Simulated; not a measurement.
# Mg2S2O8, PBE: a self-consistent calculation at fixed positions

Program: an electronic-structure code (development build), plane waves with its own PAW datasets. The cell is strained, with displaced atoms. It was generated, and needn't be a real material.

## Input

Lengths are in Å, energies in eV and positions fractional. Keys for the starting density, mixing and convergence are left out.

```yaml
crystal:
  lattice:
    - [2.59502, 3.962062, -0.002351]
    - [2.613028, -3.973892, 0.025575]
    - [-0.029057, 0.022953, -6.532192]
  atoms:
    - { symbol: Mg, position: [0.992249, 0.980752, 0.986856] }
    - { symbol: Mg, position: [0.994619, 0.987426, 0.510792] }
    - { symbol: S, position: [0.368988, 0.639281, 0.755075] }
    - { symbol: S, position: [0.663265, 0.354472, 0.254389] }
    - { symbol: O, position: [0.258822, 0.748185, 0.935957] }
    - { symbol: O, position: [0.744414, 0.249732, 0.436402] }
    - { symbol: O, position: [0.720326, 0.25283, 0.074727] }
    - { symbol: O, position: [0.245232, 0.759755, 0.57889] }
    - { symbol: O, position: [0.708734, 0.767139, 0.737349] }
    - { symbol: O, position: [0.320172, 0.220197, 0.259128] }
    - { symbol: O, position: [0.788437, 0.714091, 0.243433] }
    - { symbol: O, position: [0.21053, 0.293784, 0.735055] }
kpoints:
  mp_grid: { grid: [4, 4, 3], shift: [0.5, 0.5, 0.5] }
magnetization:
  spin_polarized: false
scf:
  occupations: { method: fermi_dirac }
  lower_state_search: "off"
hamiltonian:
  pseudopotentials: { kind: paw }
  xc: pbe
basis:
  ecutwfc: 420
```

## Result

- Free energy: -10192.5931 eV per cell, -849.3828 eV per atom (its zero depends on the PAW datasets)
- Energy extrapolated to zero smearing: -10192.5931 eV per cell
- Valence electrons: 80
- k-points at the start of the run: 24
- Spin: not polarised

Electrons near each atom are the smooth valence density's integral over a sphere (radii in Å: Mg 1.40, S 1.32, O 0.95). The spheres may overlap, only waves up to 11 Å⁻¹ are summed, and the values aren't ionic charges.

| Atom | Electrons |
|---|---|
| Mg 1 | 9.25 |
| Mg 2 | 9.62 |
| S 3 | 9.89 |
| S 4 | 10.93 |
| O 5 | 6.00 |
| O 6 | 6.08 |
| O 7 | 6.20 |
| O 8 | 5.96 |
| O 9 | 6.00 |
| O 10 | 5.98 |
| O 11 | 5.89 |
| O 12 | 5.95 |

Long-wave Fourier components of the smooth valence density, as the integral over the cell of the density times exp(-iG·r), in electrons:

| h k l | d, Å | Re | Im |
|---|---|---|---|
| 0 0 1 | 6.532 | -1.09 | 1.31 |
| 0 1 0 | 4.363 | 10.7 | 1.63 |
| 1 0 0 | 4.345 | 9.44 | 1.24 |
| 1 -1 0 | 3.968 | 11.4 | -3.07 |
| 0 1 -1 | 3.647 | 12.9 | 0.74 |
| 1 0 -1 | 3.624 | -14.3 | -1.92 |
| 1 0 1 | 3.612 | 12.4 | 2.19 |
| 0 1 1 | 3.609 | -13.8 | 1.94 |
| 1 -1 1 | 3.402 | -15.4 | 1.56 |
| 1 -1 -1 | 3.381 | 13.7 | -2.32 |
| 0 0 2 | 3.266 | 2.55 | -1.98 |
| 0 1 -2 | 2.629 | 15.4 | 0.83 |
| 1 0 -2 | 2.615 | 14.9 | 0.20 |
| 1 0 2 | 2.606 | 15.9 | 0.27 |

This state isn't known to be the ground state.
